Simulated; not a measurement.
# Pd12Gd, a composed functional: a self-consistent calculation at fixed positions

Program: an electronic-structure code (development build), plane waves with its own PAW datasets. The system is an isolated atom, molecule or cluster in a periodic box.

## Input

Lengths are in Å, energies in eV and positions fractional. Keys for the starting density, mixing and convergence are left out.

```yaml
crystal:
  lattice:
    - [12.464834, 0.0, 0.0]
    - [0.0, 12.584303, 0.0]
    - [0.0, 0.0, 12.743627]
  atoms:
    - { symbol: Pd, position: [0.512132505, 0.652834019, 0.343916616] }
    - { symbol: Pd, position: [0.572884892, 0.702288895, 0.554783981] }
    - { symbol: Pd, position: [0.30744154, 0.590553421, 0.423760556] }
    - { symbol: Pd, position: [0.376735221, 0.635345826, 0.624946516] }
    - { symbol: Pd, position: [0.6994355, 0.561595374, 0.427000757] }
    - { symbol: Pd, position: [0.433852753, 0.458008368, 0.293989043] }
    - { symbol: Pd, position: [0.624293744, 0.359347658, 0.375054897] }
    - { symbol: Pd, position: [0.567158212, 0.53986584, 0.706010957] }
    - { symbol: Pd, position: [0.683644655, 0.401034526, 0.584709198] }
    - { symbol: Gd, position: [0.497447216, 0.496566961, 0.501501735] }
    - { symbol: Pd, position: [0.3005645, 0.431501512, 0.57696861] }
    - { symbol: Pd, position: [0.420036871, 0.297711105, 0.449965927] }
    - { symbol: Pd, position: [0.482221996, 0.338726089, 0.65905302] }
kpoints:
  mp_grid: { grid: [1, 1, 1], shift: [0.0, 0.0, 0.0] }
magnetization:
  spin_polarized: false
scf:
  occupations: { method: gaussian, width: 0.0273 }
hamiltonian:
  pseudopotentials: { kind: paw }
  xc: { exchange: r2scan, correlation: pbesol }
basis:
  ecutwfc: 500
```

## Result

- Free energy: -93258.1781 eV per cell, -7173.7060 eV per atom (its zero depends on the PAW datasets)
- Energy extrapolated to zero smearing: -93258.1621 eV per cell
- Valence electrons: 234
- k-points at the start of the run: 1
- Spin: not polarised

Electrons near each atom are the smooth valence density's integral over a sphere (radii in Å: Pd 1.40, Gd 1.40). The spheres may overlap, only waves up to 11 Å⁻¹ are summed, and the values aren't ionic charges.

| Atom | Electrons |
|---|---|
| Pd 1 | 17.13 |
| Pd 2 | 17.12 |
| Pd 3 | 17.12 |
| Pd 4 | 17.14 |
| Pd 5 | 17.11 |
| Pd 6 | 17.13 |
| Pd 7 | 17.11 |
| Pd 8 | 17.13 |
| Pd 9 | 17.13 |
| Gd 10 | 16.08 |
| Pd 11 | 17.15 |
| Pd 12 | 17.13 |
| Pd 13 | 17.13 |

Long-wave Fourier components of the smooth valence density, as its integral over the cell times exp(-iG·r), in electrons:

| h k l | d, Å | Re | Im |
|---|---|---|---|
| 0 0 1 | 12.744 | -166 | 2.05 |
| 0 1 0 | 12.584 | -165 | -2.96 |
| 1 0 0 | 12.465 | -164 | -1.78 |
| 0 1 1 | 8.954 | 116 | 1.08 |
| 0 1 -1 | 8.954 | 112 | 2.58 |
| 1 0 1 | 8.911 | 111 | 0.07 |
| 1 0 -1 | 8.911 | 110 | 3.44 |
| 1 1 0 | 8.856 | 113 | 3.22 |
| 1 -1 0 | 8.856 | 109 | -0.54 |
| 1 1 1 | 7.272 | -69.3 | -2.28 |
| 1 1 -1 | 7.272 | -73.2 | -2.60 |
| 1 -1 1 | 7.272 | -70.5 | 0.82 |
| 1 -1 -1 | 7.272 | -71.0 | -1.17 |
| 0 0 2 | 6.372 | 37.3 | -2.22 |

This state isn't known to be the ground state.
